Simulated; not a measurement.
# Cd12Nb4, r2SCAN: a self-consistent calculation at fixed positions

Program: an electronic-structure code (development build), plane waves with its own PAW datasets. The cell is a slab in vacuum. It was generated, and needn't be a real material.

## Input

Lengths are in Å, energies in eV and positions fractional. Keys for the starting density, mixing and convergence are left out.

```yaml
crystal:
  lattice:
    - [4.105114, 0.0, 0.0]
    - [0.003756, 5.814427, 0.0]
    - [0.0, 0.0, 27.42955825]
  atoms:
    - { symbol: Cd, position: [0.446174, 0.337461, 0.30988469] }
    - { symbol: Cd, position: [0.464613, 0.812345, 0.41490051] }
    - { symbol: Cd, position: [0.519694, 0.350096, 0.5207743] }
    - { symbol: Cd, position: [0.473654, 0.823455, 0.62995539] }
    - { symbol: Cd, position: [0.007551, 0.132051, 0.35791338] }
    - { symbol: Cd, position: [0.983561, 0.605778, 0.4657438] }
    - { symbol: Cd, position: [0.976311, 0.106778, 0.579202] }
    - { symbol: Cd, position: [0.990019, 0.57454, 0.69011532] }
    - { symbol: Cd, position: [0.449411, 0.89331, 0.31013528] }
    - { symbol: Cd, position: [0.496606, 0.337995, 0.40997567] }
    - { symbol: Cd, position: [0.427602, 0.851004, 0.52452191] }
    - { symbol: Cd, position: [0.444435, 0.33827, 0.63522852] }
    - { symbol: Nb, position: [0.940646, 0.601252, 0.36468583] }
    - { symbol: Nb, position: [0.00161, 0.120185, 0.46982199] }
    - { symbol: Nb, position: [0.979956, 0.563286, 0.57940588] }
    - { symbol: Nb, position: [0.939311, 0.048402, 0.68416686] }
kpoints:
  mp_grid: { grid: [5, 3, 1], shift: [0.0, 0.5, 0.0] }
magnetization:
  spin_polarized: false
scf:
  occupations: { method: fermi_dirac, width: 0.1059 }
  lower_state_search: "off"
hamiltonian:
  pseudopotentials: { kind: paw }
  xc: r2scan
efield:
  axis: 3
  dipole_correction: true
  amplitude: -0.261
basis:
  ecutwfc: 500
```

## Result

- Free energy: -117462.8870 eV per cell, -7341.4304 eV per atom (its zero depends on the PAW datasets)
- Energy extrapolated to zero smearing: -117462.6947 eV per cell
- Valence electrons: 292
- k-points at the start of the run: 8
- Spin: not polarised

Electrons near each atom are the smooth valence density's integral over a sphere (radii in Å: Cd 1.40, Nb 1.40). The spheres may overlap, only waves up to 11 Å⁻¹ are summed, and the values aren't ionic charges.

| Atom | Electrons |
|---|---|
| Cd 1 | 18.95 |
| Cd 2 | 19.09 |
| Cd 3 | 19.08 |
| Cd 4 | 19.05 |
| Cd 5 | 19.12 |
| Cd 6 | 19.09 |
| Cd 7 | 19.07 |
| Cd 8 | 18.85 |
| Cd 9 | 18.87 |
| Cd 10 | 19.15 |
| Cd 11 | 18.99 |
| Cd 12 | 19.03 |
| Nb 13 | 11.35 |
| Nb 14 | 11.24 |
| Nb 15 | 11.29 |
| Nb 16 | 11.11 |

Long-wave Fourier components of the smooth valence density, as the integral over the cell of the density times exp(-iG·r), in electrons:

| h k l | d, Å | Re | Im |
|---|---|---|---|
| 0 0 1 | 27.430 | -209 | -8.53 |
| 0 0 2 | 13.715 | 41.4 | 6.52 |
| 0 0 3 | 9.143 | 61.1 | 2.60 |
| 0 0 4 | 6.857 | -43.8 | -6.13 |
| 0 1 0 | 5.814 | -3.89 | -7.19 |
| 0 1 1 | 5.688 | -6.52 | -4.46 |
| 0 1 -1 | 5.688 | 13.2 | 12.9 |
| 0 0 5 | 5.486 | -18.3 | -0.50 |
| 0 1 2 | 5.353 | 2.33 | 4.47 |
| 0 1 -2 | 5.353 | -8.65 | 0.93 |
| 0 1 3 | 4.906 | 14.8 | 7.02 |
| 0 1 -3 | 4.906 | -5.15 | -24.7 |
| 0 0 6 | 4.572 | 34.2 | 6.91 |
| 0 1 4 | 4.435 | -27.3 | -15.4 |

This state isn't known to be the ground state.
